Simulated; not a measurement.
# Se2LuK, r2SCAN: a self-consistent calculation at fixed positions

Program: an electronic-structure code (development build), plane waves with its own PAW datasets. The cell is a known structure type with other elements put in, at an estimated volume. It was generated, and needn't be a real material.

## Input

Lengths are in Å, energies in eV and positions fractional. Keys for the starting density, mixing and convergence are left out.

```yaml
crystal:
  lattice:
    - [4.032061, 0.0, 0.0]
    - [-2.016031, 3.491872, 0.0]
    - [0.0, -2.327911, 7.685786]
  atoms:
    - { symbol: Se, position: [0.23179, 0.46358, 0.69537] }
    - { symbol: Se, position: [0.76821, 0.53642, 0.30463] }
    - { symbol: Lu, position: [0.5, 0.0, 0.5] }
    - { symbol: K, position: [0.0, 0.0, 0.0] }
kpoints:
  mp_grid: { grid: [5, 5, 3], shift: [0.0, 0.5, 0.0] }
magnetization:
  spin_polarized: false
scf:
  occupations: { method: fermi_dirac }
  lower_state_search: "off"
hamiltonian:
  pseudopotentials: { kind: paw }
  xc: r2scan
basis:
  ecutwfc: 500
```

## Result

- Free energy: -27250.3257 eV per cell, -6812.5814 eV per atom (its zero depends on the PAW datasets)
- Energy extrapolated to zero smearing: -27250.3257 eV per cell
- Valence electrons: 66
- k-points at the start of the run: 24
- Spin: not polarised

Electrons near each atom are the smooth valence density's integral over a sphere (radii in Å: Se 1.40, Lu 1.40, K 1.40). The spheres may overlap, only waves up to 11 Å⁻¹ are summed, and the values aren't ionic charges.

| Atom | Electrons |
|---|---|
| Se 1 | 15.23 |
| Se 2 | 15.23 |
| Lu 3 | 22.84 |
| K 4 | 7.84 |

Long-wave Fourier components of the smooth valence density, as its integral over the cell times exp(-iG·r), in electrons:

| h k l | d, Å | Re | Im |
|---|---|---|---|
| 0 0 1 | 7.686 | -25.4 | 0.00 |
| 0 0 2 | 3.843 | 5.85 | 0.00 |
| 1 0 0 | 3.453 | -10.1 | 0.00 |
| 1 -1 0 | 3.453 | -10.1 | 0.00 |
| 0 1 -1 | 3.453 | -10.1 | 0.00 |
| 1 0 -1 | 3.342 | 0.85 | 0.00 |
| 1 -1 1 | 3.342 | 0.85 | 0.00 |
| 0 1 0 | 3.342 | 0.85 | 0.00 |
| 1 0 1 | 2.987 | 41.8 | 0.00 |
| 1 -1 -1 | 2.987 | 41.8 | 0.00 |
| 0 1 -2 | 2.987 | 41.8 | 0.00 |
| 1 0 -2 | 2.784 | -0.45 | 0.00 |
| 1 -1 2 | 2.784 | -0.45 | 0.00 |
| 0 1 1 | 2.784 | -0.45 | 0.00 |

This state isn't known to be the ground state.
